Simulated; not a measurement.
# Pt2H2, r2SCAN: a self-consistent calculation at fixed positions

Program: an electronic-structure code (development build), plane waves with its own PAW datasets. The cell is a known structure type with other elements put in, at an estimated volume. It was generated, and needn't be a real material.

## Input

Lengths are in Å, energies in eV and positions fractional. Keys for the starting density, mixing and convergence are left out.

```yaml
crystal:
  lattice:
    - [1.512464, 2.619663, 0.0]
    - [-1.512464, 2.619663, 0.0]
    - [0.0, 0.0, 4.82441]
  atoms:
    - { symbol: Pt, position: [0.33333, 0.33334, 0.0] }
    - { symbol: Pt, position: [0.66666, 0.66667, 0.5] }
    - { symbol: H, position: [0.33333, 0.33334, 0.385] }
    - { symbol: H, position: [0.66666, 0.66667, 0.885] }
kpoints:
  mp_grid: { grid: [7, 7, 4], shift: [0.0, 0.0, 0.5] }
magnetization:
  spin_polarized: false
scf:
  occupations: { method: fermi_dirac }
  lower_state_search: "off"
hamiltonian:
  pseudopotentials: { kind: paw }
  xc: r2scan
basis:
  ecutwfc: 500
```

## Result

- Free energy: -25104.7791 eV per cell, -6276.1948 eV per atom (its zero depends on the PAW datasets)
- Energy extrapolated to zero smearing: -25104.7669 eV per cell
- Valence electrons: 38
- k-points at the start of the run: 16
- Spin: not polarised

Electrons near each atom are the smooth valence density's integral over a sphere (radii in Å: Pt 1.40, H 0.66). The spheres may overlap, only waves up to 11 Å⁻¹ are summed, and the values aren't ionic charges.

| Atom | Electrons |
|---|---|
| Pt 1 | 17.10 |
| Pt 2 | 17.10 |
| H 3 | 0.73 |
| H 4 | 0.73 |

Long-wave Fourier components of the smooth valence density, as its integral over the cell times exp(-iG·r), in electrons:

| h k l | d, Å | Re | Im |
|---|---|---|---|
| 0 1 0 | 2.620 | -9.99 | 0.00 |
| 1 1 0 | 2.620 | -9.99 | 0.00 |
| 1 0 0 | 2.620 | -9.99 | 0.00 |
| 0 0 2 | 2.412 | 17.2 | 1.00 |
| 0 1 1 | 2.302 | -0.55 | -13.3 |
| 0 1 -1 | 2.302 | 0.55 | -13.3 |
| 1 1 1 | 2.302 | 0.55 | 13.3 |
| 1 1 -1 | 2.302 | -0.55 | 13.3 |
| 1 0 1 | 2.302 | -0.55 | -13.3 |
| 1 0 -1 | 2.302 | 0.55 | -13.3 |
| 0 1 2 | 1.774 | -5.15 | -0.31 |
| 0 1 -2 | 1.774 | -5.15 | 0.31 |
| 1 0 2 | 1.774 | -5.15 | -0.31 |
| 1 0 -2 | 1.774 | -5.15 | 0.31 |

This state isn't known to be the ground state.
